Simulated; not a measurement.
# TeIS3Cu3, PBEsol with spin-orbit coupling: a self-consistent calculation at fixed positions

Program: an electronic-structure code (development build), plane waves with its own PAW datasets. The cell is a known structure type with other elements put in, then strained and with its atoms displaced. It was generated, and needn't be a real material.

## Input

Lengths are in Å, energies in eV and positions fractional. Keys for the starting density, mixing and convergence are left out.

```yaml
crystal:
  lattice:
    - [3.912952, 2.167727, 3.813806]
    - [-3.713481, 2.265151, 3.542339]
    - [0.184107, -4.350168, 3.627379]
  atoms:
    - { symbol: Te, position: [0.221346, 0.295741, 0.248919] }
    - { symbol: I, position: [0.572057, 0.563438, 0.587539] }
    - { symbol: S, position: [0.972575, 0.489918, 0.97117] }
    - { symbol: S, position: [0.999782, 0.976043, 0.47782] }
    - { symbol: S, position: [0.479513, 0.97923, 0.952803] }
    - { symbol: Cu, position: [0.737012, 0.208552, 0.779072], spin: 1, spin_axis: [0.03249, -0.76762, 0.64008] }
    - { symbol: Cu, position: [0.800525, 0.754085, 0.21733], spin: 1, spin_axis: [0.03249, -0.76762, 0.64008] }
    - { symbol: Cu, position: [0.203547, 0.808131, 0.786204], spin: 1, spin_axis: [0.03249, -0.76762, 0.64008] }
kpoints:
  mp_grid: { grid: [3, 3, 3], shift: [0.0, 0.0, 0.0] }
magnetization:
  noncollinear: true
  spin_orbit: true
scf:
  occupations: { method: fermi_dirac }
hamiltonian:
  pseudopotentials: { kind: paw_fr }
  xc: pbesol
total_charge: -1
basis:
  ecutwfc: 420
```

## Result

- Free energy: -36752.8307 eV per cell, -4594.1038 eV per atom (its zero depends on the PAW datasets)
- Energy extrapolated to zero smearing: -36752.7772 eV per cell
- Valence electrons: 109
- k-points at the start of the run: 27
- Spin: spinor wavefunctions, with every site's spin moment under 0.01 μB

Electrons near each atom are the smooth valence density's integral over a sphere (radii in Å: Te 1.40, I 1.40, S 1.32, Cu 1.40). The spheres may overlap, only waves up to 11 Å⁻¹ are summed, and the values aren't ionic charges.

| Atom | Electrons |
|---|---|
| Te 1 | 14.10 |
| I 2 | 15.31 |
| S 3 | 5.45 |
| S 4 | 5.35 |
| S 5 | 5.37 |
| Cu 6 | 18.77 |
| Cu 7 | 18.62 |
| Cu 8 | 18.61 |

Long-wave Fourier components of the smooth valence density, as its integral over the cell times exp(-iG·r), in electrons:

| h k l | d, Å | Re | Im |
|---|---|---|---|
| 1 0 0 | 5.774 | 3.19 | 10.6 |
| 0 0 1 | 5.591 | 2.99 | 12.8 |
| 0 1 0 | 5.562 | -1.18 | 10.7 |
| 1 0 1 | 4.348 | 7.75 | -13.1 |
| 1 1 0 | 4.242 | 9.32 | 0.15 |
| 0 1 1 | 4.058 | 11.1 | 5.89 |
| 0 1 -1 | 3.838 | 4.85 | -7.04 |
| 1 -1 0 | 3.805 | 5.22 | -8.07 |
| 1 0 -1 | 3.751 | 6.97 | 8.31 |
| 1 1 1 | 3.654 | -6.00 | 64.1 |
| 1 -1 1 | 3.235 | -13.2 | -47.1 |
| 1 1 -1 | 3.159 | -17.7 | -46.9 |
| 1 -1 -1 | 3.063 | -25.4 | 42.2 |
| 2 0 0 | 2.887 | -32.9 | -11.2 |

This state isn't known to be the ground state.
